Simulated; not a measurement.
# Mg3Si2O9, PBE: a self-consistent calculation at fixed positions

Program: an electronic-structure code (development build), plane waves with its own PAW datasets. The cell is disordered. It was generated, and needn't be a real material.

## Input

Lengths are in Å, energies in eV and positions fractional. Keys for the starting density, mixing and convergence are left out.

```yaml
crystal:
  lattice:
    - [4.99537, 0.275528, 0.588844]
    - [0.980974, 6.842081, -0.647742]
    - [-3.144632, 0.358424, 5.310473]
  atoms:
    - { symbol: Mg, position: [0.04872, 0.731712, 0.842727] }
    - { symbol: Mg, position: [0.945925, 0.085319, 0.525481] }
    - { symbol: Mg, position: [0.479504, 0.806917, 0.360232] }
    - { symbol: Si, position: [0.485724, 0.391539, 0.261072] }
    - { symbol: Si, position: [0.501893, 0.003472, 0.975057] }
    - { symbol: O, position: [0.576719, 0.51026, 0.64882] }
    - { symbol: O, position: [0.148897, 0.301007, 0.894188] }
    - { symbol: O, position: [0.482293, 0.117154, 0.6221] }
    - { symbol: O, position: [0.901564, 0.112227, 0.927453] }
    - { symbol: O, position: [0.178368, 0.174838, 0.256388] }
    - { symbol: O, position: [0.7588, 0.686855, 0.089673] }
    - { symbol: O, position: [0.239557, 0.381205, 0.629016] }
    - { symbol: O, position: [0.94605, 0.45173, 0.300419] }
    - { symbol: O, position: [0.04458, 0.719035, 0.425145] }
kpoints:
  mp_grid: { grid: [4, 3, 3], shift: [0.0, 0.5, 0.5] }
magnetization:
  spin_polarized: false
scf:
  occupations: { method: fermi_dirac }
  lower_state_search: "off"
hamiltonian:
  pseudopotentials: { kind: paw }
  xc: pbe
basis:
  ecutwfc: 420
```

## Result

- Free energy: -12122.6452 eV per cell, -865.9032 eV per atom (its zero depends on the PAW datasets)
- Energy extrapolated to zero smearing: -12122.4863 eV per cell
- Valence electrons: 92
- k-points at the start of the run: 19
- Spin: not polarised

Electrons near each atom are the smooth valence density's integral over a sphere (radii in Å: Mg 1.40, Si 1.40, O 0.95). The spheres may overlap, only waves up to 11 Å⁻¹ are summed, and the values aren't ionic charges.

| Atom | Electrons |
|---|---|
| Mg 1 | 8.56 |
| Mg 2 | 8.65 |
| Mg 3 | 8.66 |
| Si 4 | 2.70 |
| Si 5 | 2.74 |
| O 6 | 5.28 |
| O 7 | 5.32 |
| O 8 | 5.34 |
| O 9 | 5.28 |
| O 10 | 5.30 |
| O 11 | 5.32 |
| O 12 | 5.19 |
| O 13 | 5.23 |
| O 14 | 5.34 |

Long-wave Fourier components of the smooth valence density, as its integral over the cell times exp(-iG·r), in electrons:

| h k l | d, Å | Re | Im |
|---|---|---|---|
| 0 1 0 | 6.823 | 1.28 | -1.49 |
| 0 0 1 | 5.662 | -10.8 | 1.68 |
| 1 0 0 | 4.556 | 13.4 | -4.55 |
| 1 0 -1 | 4.518 | 3.48 | 1.14 |
| 0 1 -1 | 4.409 | -7.82 | 1.31 |
| 0 1 1 | 4.307 | 5.25 | 1.84 |
| 1 1 -1 | 4.117 | 10.5 | -7.71 |
| 1 1 0 | 4.103 | -7.58 | -2.20 |
| 1 -1 0 | 3.538 | 8.14 | 4.69 |
| 1 -1 -1 | 3.494 | -0.66 | -6.64 |
| 0 2 0 | 3.412 | -11.6 | -10.9 |
| 1 0 1 | 3.019 | 8.99 | 5.59 |
| 1 2 -1 | 2.989 | 2.65 | 6.31 |
| 1 0 -2 | 2.986 | -0.34 | -8.08 |

This state isn't known to be the ground state.
